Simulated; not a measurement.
# P4Pb, r2SCAN with spin-orbit coupling: a self-consistent calculation at fixed positions

Program: an electronic-structure code (development build), plane waves with its own PAW datasets. The cell is a known structure type with other elements put in, then strained and with its atoms displaced. It was generated, and needn't be a real material.

## Input

Lengths are in Å, energies in eV and positions fractional. Keys for the starting density, mixing and convergence are left out.

```yaml
crystal:
  lattice:
    - [-0.011689, 4.536295, -0.00453]
    - [4.559193, -0.011689, -0.00173]
    - [2.275387, 2.266586, -4.315955]
  atoms:
    - { symbol: P, position: [0.249636, 0.246997, 0.496559] }
    - { symbol: P, position: [0.753033, 0.749325, 0.505852] }
    - { symbol: P, position: [0.49931, 0.965666, 0.027693] }
    - { symbol: P, position: [0.97952, 0.504805, 0.028775] }
    - { symbol: Pb, position: [0.956474, 0.020892, 0.985039] }
kpoints:
  mp_grid: { grid: [5, 5, 4], shift: [0.0, 0.5, 0.0] }
magnetization:
  noncollinear: true
  spin_orbit: true
scf:
  occupations: { method: fermi_dirac }
hamiltonian:
  pseudopotentials: { kind: paw_fr }
  xc: r2scan
basis:
  ecutwfc: 500
```

## Result

- Free energy: -14908.1301 eV per cell, -2981.6260 eV per atom (its zero depends on the PAW datasets)
- Energy extrapolated to zero smearing: -14908.0735 eV per cell
- Valence electrons: 34
- k-points at the start of the run: 51
- Spin: spinor wavefunctions, with every site's spin moment under 0.01 μB

Electrons near each atom are the smooth valence density's integral over a sphere (radii in Å: P 1.39, Pb 1.40). The spheres may overlap, only waves up to 11 Å⁻¹ are summed, and the values aren't ionic charges.

| Atom | Electrons |
|---|---|
| P 1 | 4.54 |
| P 2 | 4.32 |
| P 3 | 5.09 |
| P 4 | 4.71 |
| Pb 5 | 13.50 |

Long-wave Fourier components of the smooth valence density, as its integral over the cell times exp(-iG·r), in electrons:

| h k l | d, Å | Re | Im |
|---|---|---|---|
| 0 0 1 | 4.313 | 9.83 | -0.09 |
| 0 1 1 | 4.032 | 9.36 | 0.37 |
| 0 1 0 | 4.029 | 9.41 | -0.56 |
| 1 0 1 | 4.018 | 8.64 | 3.75 |
| 1 0 0 | 4.012 | 9.11 | 2.90 |
| 1 -1 0 | 3.224 | 7.27 | 3.19 |
| 1 1 1 | 3.207 | 7.59 | 1.94 |
| 1 -1 1 | 2.583 | 1.03 | 3.56 |
| 1 -1 -1 | 2.581 | 1.49 | 1.63 |
| 1 1 2 | 2.576 | 1.43 | 2.52 |
| 1 1 0 | 2.571 | 1.71 | 0.53 |
| 0 1 2 | 2.433 | 5.95 | 0.58 |
| 0 1 -1 | 2.431 | 5.60 | -1.05 |
| 1 0 2 | 2.431 | 5.27 | 2.76 |

This state isn't known to be the ground state.
